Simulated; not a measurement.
# Na2Ge2Al2W2Mg2, a composed functional: a self-consistent calculation at fixed positions

Program: an electronic-structure code (development build), plane waves with its own PAW datasets. The cell is a stack of two films. It was generated, and needn't be a real material.

## Input

Lengths are in Å, energies in eV and positions fractional. Keys for the starting density, mixing and convergence are left out.

```yaml
crystal:
  lattice:
    - [4.963492, -0.005274, -0.018174]
    - [-0.004876, 4.613486, 0.007466]
    - [-0.044688, 0.019853, 12.244648]
  atoms:
    - { symbol: Na, position: [0.266191, 0.581879, 0.068691] }
    - { symbol: Na, position: [0.759478, 0.066645, 0.4077] }
    - { symbol: Ge, position: [0.28735, 0.606861, 0.33777] }
    - { symbol: Ge, position: [0.794018, 0.098601, 0.116585] }
    - { symbol: Al, position: [0.725175, 0.521386, 0.232653] }
    - { symbol: Al, position: [0.276118, 0.054948, 0.255677] }
    - { symbol: W, position: [0.99345, 0.263752, 0.845544] }
    - { symbol: W, position: [0.646, 0.784396, 0.860337] }
    - { symbol: Mg, position: [0.506116, 0.231725, 0.61772] }
    - { symbol: Mg, position: [0.161202, 0.786561, 0.610986] }
kpoints:
  mp_grid: { grid: [4, 4, 2], shift: [0.0, 0.5, 0.5] }
magnetization:
  spin_polarized: false
scf:
  occupations: { method: fermi_dirac, width: 0.0511 }
  lower_state_search: "off"
hamiltonian:
  pseudopotentials: { kind: paw }
  xc:
    exchange: { pbe: { weight: 1.0, kappa: 0.502, mu: 0.1749 } }
    correlation: pbe
basis:
  ecutwfc: 420
```

## Result

- Free energy: -36993.3959 eV per cell, -3699.3396 eV per atom (its zero depends on the PAW datasets)
- Energy extrapolated to zero smearing: -36993.3650 eV per cell
- Valence electrons: 100
- k-points at the start of the run: 16
- Spin: not polarised

Electrons near each atom are the smooth valence density's integral over a sphere (radii in Å: Na 1.40, Ge 1.40, Al 1.40, W 1.40, Mg 1.40). The spheres may overlap, only waves up to 11 Å⁻¹ are summed, and the values aren't ionic charges.

| Atom | Electrons |
|---|---|
| Na 1 | 8.26 |
| Na 2 | 8.29 |
| Ge 3 | 12.97 |
| Ge 4 | 12.72 |
| Al 5 | 1.98 |
| Al 6 | 1.99 |
| W 7 | 11.86 |
| W 8 | 11.85 |
| Mg 9 | 8.74 |
| Mg 10 | 8.71 |

Long-wave Fourier components of the smooth valence density, as its integral over the cell times exp(-iG·r), in electrons:

| h k l | d, Å | Re | Im |
|---|---|---|---|
| 0 0 1 | 12.244 | 5.41 | -0.44 |
| 0 0 2 | 6.122 | -3.90 | 4.67 |
| 1 0 0 | 4.963 | -0.08 | 2.15 |
| 0 1 0 | 4.614 | 4.77 | 0.49 |
| 1 0 -1 | 4.612 | 11.1 | 10.3 |
| 1 0 1 | 4.588 | 3.67 | 13.8 |
| 0 1 1 | 4.322 | 0.86 | 1.01 |
| 0 1 -1 | 4.313 | -3.77 | -5.48 |
| 0 0 3 | 4.082 | -1.28 | -2.08 |
| 1 0 -2 | 3.869 | 4.91 | -1.17 |
| 1 0 2 | 3.842 | -6.51 | 3.97 |
| 0 1 2 | 3.690 | -3.75 | -6.87 |
| 0 1 -2 | 3.679 | 10.9 | 6.51 |
| 1 -1 0 | 3.383 | -14.9 | 32.1 |

This state isn't known to be the ground state.
